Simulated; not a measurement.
# CsPdBr3, PBE: a self-consistent calculation at fixed positions

Program: an electronic-structure code (development build), plane waves with its own PAW datasets. The cell is a known structure type with other elements put in, then strained and with its atoms displaced. It was generated, and needn't be a real material.

## Input

Lengths are in Å, energies in eV and positions fractional. Keys for the starting density, mixing and convergence are left out.

```yaml
crystal:
  lattice:
    - [5.437092, -0.114523, 0.00722]
    - [-0.114523, 5.515193, -0.043541]
    - [0.00726, -0.043782, 5.670244]
  atoms:
    - { symbol: Cs, position: [0.052349, 0.004799, 0.015104] }
    - { symbol: Pd, position: [0.488693, 0.481922, 0.570831] }
    - { symbol: Br, position: [0.531838, 0.55434, 0.998189] }
    - { symbol: Br, position: [0.004695, 0.506662, 0.466033] }
    - { symbol: Br, position: [0.506012, 0.975014, 0.54683] }
kpoints:
  mp_grid: { grid: [4, 3, 3], shift: [0.0, 0.0, 0.0] }
magnetization:
  spin_polarized: false
scf:
  occupations: { method: fermi_dirac }
  lower_state_search: "off"
hamiltonian:
  pseudopotentials: { kind: paw }
  xc: pbe
basis:
  ecutwfc: 420
```

## Result

- Free energy: -20997.4023 eV per cell, -4199.4805 eV per atom (its zero depends on the PAW datasets)
- Energy extrapolated to zero smearing: -20997.3715 eV per cell
- Valence electrons: 48
- k-points at the start of the run: 19
- Spin: not polarised

Electrons near each atom are the smooth valence density's integral over a sphere (radii in Å: Cs 1.40, Pd 1.40, Br 1.40). The spheres may overlap, only waves up to 11 Å⁻¹ are summed, and the values aren't ionic charges.

| Atom | Electrons |
|---|---|
| Cs 1 | 6.68 |
| Pd 2 | 16.98 |
| Br 3 | 6.06 |
| Br 4 | 6.00 |
| Br 5 | 6.00 |

Long-wave Fourier components of the smooth valence density, as its integral over the cell times exp(-iG·r), in electrons:

| h k l | d, Å | Re | Im |
|---|---|---|---|
| 0 0 1 | 5.670 | -13.0 | 6.65 |
| 0 1 0 | 5.511 | -14.4 | 0.95 |
| 1 0 0 | 5.434 | -14.9 | -1.98 |
| 0 1 -1 | 3.983 | 12.6 | 6.18 |
| 1 -1 0 | 3.953 | 13.9 | -0.58 |
| 1 0 1 | 3.927 | 12.5 | -8.25 |
| 0 1 1 | 3.921 | 13.4 | -2.39 |
| 1 0 -1 | 3.919 | 12.1 | 8.66 |
| 1 1 0 | 3.791 | 12.7 | -1.31 |
| 1 -1 1 | 3.262 | 1.72 | 4.14 |
| 1 -1 -1 | 3.223 | 1.66 | -5.42 |
| 1 1 -1 | 3.165 | 1.97 | -9.23 |
| 1 1 1 | 3.138 | 0.09 | 0.02 |
| 0 0 2 | 2.835 | 16.5 | -9.43 |

This state isn't known to be the ground state.
